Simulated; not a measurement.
# H6B2, a composed functional: a self-consistent calculation at fixed positions

Program: an electronic-structure code (development build), plane waves with its own PAW datasets. The cell is a known structure type with other elements put in, then strained and with its atoms displaced. It was generated, and needn't be a real material.

## Input

Lengths are in Å, energies in eV and positions fractional. Keys for the starting density, mixing and convergence are left out.

```yaml
crystal:
  lattice:
    - [4.046453, -0.022609, 0.014091]
    - [-2.042807, 3.587834, 0.0609]
    - [0.015099, 0.084066, 4.456854]
  atoms:
    - { symbol: H, position: [0.333877, 0.005168, 0.249897] }
    - { symbol: H, position: [0.329783, 0.330255, 0.750884] }
    - { symbol: H, position: [0.997222, 0.338682, 0.248694] }
    - { symbol: H, position: [0.671071, 0.010213, 0.757273] }
    - { symbol: H, position: [0.659162, 0.658474, 0.254031] }
    - { symbol: H, position: [7.0e-05, 0.66937, 0.748794] }
    - { symbol: B, position: [0.332177, 0.6634, 0.250013] }
    - { symbol: B, position: [0.669959, 0.340346, 0.752867] }
kpoints:
  mp_grid: { grid: [5, 5, 4], shift: [0.0, 0.0, 0.5] }
magnetization:
  spin_polarized: false
scf:
  occupations: { method: methfessel_paxton, width: 0.2374 }
  lower_state_search: "off"
hamiltonian:
  pseudopotentials: { kind: paw }
  xc:
    exchange: { pbe: { weight: 1.0, kappa: 0.597, mu: 0.1836 } }
    correlation: { pbe: { weight: 1.0, beta: 0.0469 } }
basis:
  ecutwfc: 420
```

## Result

- Free energy: -400.6341 eV per cell, -50.0793 eV per atom (its zero depends on the PAW datasets)
- Energy extrapolated to zero smearing: -400.6341 eV per cell
- Valence electrons: 12
- k-points at the start of the run: 50
- Spin: not polarised

Electrons near each atom are the smooth valence density's integral over a sphere (radii in Å: H 0.66, B 1.15). The spheres may overlap, only waves up to 11 Å⁻¹ are summed, and the values aren't ionic charges.

| Atom | Electrons |
|---|---|
| H 1 | 0.65 |
| H 2 | 0.67 |
| H 3 | 0.68 |
| H 4 | 0.67 |
| H 5 | 0.69 |
| H 6 | 0.68 |
| B 7 | 2.64 |
| B 8 | 2.66 |

Long-wave Fourier components of the smooth valence density, as its integral over the cell times exp(-iG·r), in electrons:

| h k l | d, Å | Re | Im |
|---|---|---|---|
| 0 0 1 | 4.454 | 0.06 | 0.00 |
| 0 1 0 | 3.574 | -1.67 | -0.06 |
| 1 -1 0 | 3.538 | -1.51 | -0.06 |
| 1 0 0 | 3.504 | -1.48 | 0.01 |
| 0 1 1 | 2.841 | 2.10 | -0.01 |
| 1 0 1 | 2.788 | -2.05 | 0.08 |
| 1 -1 -1 | 2.788 | -2.08 | 0.01 |
| 1 -1 1 | 2.754 | 1.96 | 0.02 |
| 0 1 -1 | 2.738 | -1.93 | -0.09 |
| 1 0 -1 | 2.722 | 1.95 | -0.04 |
| 0 0 2 | 2.227 | -4.83 | 0.09 |
| 1 -2 0 | 2.063 | -0.74 | -0.05 |
| 1 1 0 | 2.043 | -0.69 | 0.01 |
| 2 -1 0 | 2.023 | -0.80 | -0.05 |

This state isn't known to be the ground state.
